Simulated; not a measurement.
# Si2Cu2Er2, PBE +U: a self-consistent calculation at fixed positions

Program: an electronic-structure code (development build), plane waves with its own PAW datasets. The cell is strained, with displaced atoms. It was generated, and needn't be a real material.

## Input

Lengths are in Å, energies in eV and positions fractional. Keys for the starting density, mixing and convergence are left out.

```yaml
crystal:
  lattice:
    - [4.303542, -0.018118, -0.048841]
    - [-2.167461, 3.539189, 0.064878]
    - [-0.086337, 0.082583, 7.490797]
  atoms:
    - { symbol: Si, position: [0.310149, 0.598981, 0.74548] }
    - { symbol: Si, position: [0.692516, 0.366546, 0.21333] }
    - { symbol: Cu, position: [0.327719, 0.686962, 0.232949], spin: 1.0 }
    - { symbol: Cu, position: [0.731978, 0.372254, 0.712582], spin: 1.0 }
    - { symbol: Er, position: [0.039442, 0.014578, 0.033685], spin: 3.0 }
    - { symbol: Er, position: [0.995495, 0.012686, 0.479834], spin: 3.0 }
kpoints:
  mp_grid: { grid: [5, 5, 3], shift: [0.5, 0.0, 0.0] }
magnetization:
  spin_polarized: true
scf:
  occupations: { method: fermi_dirac }
hamiltonian:
  pseudopotentials: { kind: paw }
  xc: pbe
  hubbard:
    projectors: all-electron-ortho-atomic
    sites: [{ species: Er, l: f, u_eff: 3.9 }]
basis:
  ecutwfc: 420
```

## Result

- Free energy: -38697.6378 eV per cell, -6449.6063 eV per atom (its zero depends on the PAW datasets)
- Energy extrapolated to zero smearing: -38697.5785 eV per cell
- Valence electrons: 90
- k-points at the start of the run: 38
- Spin: collinear
- Total spin moment of the cell: about 5.8 μB

Electrons near each atom are the smooth valence density's integral over a sphere (radii in Å: Si 1.40, Cu 1.40, Er 1.40). The spheres may overlap, only waves up to 11 Å⁻¹ are summed, and the values aren't ionic charges. The spin moments are the program's own, from other spheres that don't overlap.

| Atom | Electrons | Spin moment, μB |
|---|---|---|
| Si 1 | 3.44 | 0.00 |
| Si 2 | 3.62 | -0.01 |
| Cu 3 | 18.84 | 0.00 |
| Cu 4 | 18.71 | 0.00 |
| Er 5 | 19.97 | 2.89 |
| Er 6 | 19.84 | 2.82 |

Long-wave Fourier components of the smooth valence density, as its integral over the cell times exp(-iG·r), in electrons:

| h k l | d, Å | Re | Im |
|---|---|---|---|
| 0 0 1 | 7.488 | -1.89 | -7.08 |
| 0 0 2 | 3.744 | -2.39 | -14.2 |
| 1 -1 0 | 3.688 | 10.8 | -0.63 |
| 1 0 0 | 3.660 | 21.4 | -1.73 |
| 0 1 0 | 3.529 | 12.3 | 0.16 |
| 1 -1 -1 | 3.350 | -19.4 | 4.30 |
| 1 0 -1 | 3.299 | 24.9 | -9.04 |
| 1 0 1 | 3.279 | -27.2 | -8.29 |
| 1 -1 1 | 3.268 | 20.8 | -4.90 |
| 0 1 1 | 3.220 | 23.5 | -6.08 |
| 0 1 -1 | 3.165 | -20.6 | 13.1 |
| 1 -1 -2 | 2.669 | 45.4 | -5.42 |
| 1 0 -2 | 2.628 | 29.8 | -3.06 |
| 1 0 2 | 2.607 | 34.4 | -2.56 |

This state isn't known to be the ground state. An open f shell has many self-consistent states, and a run often ends in a higher one.
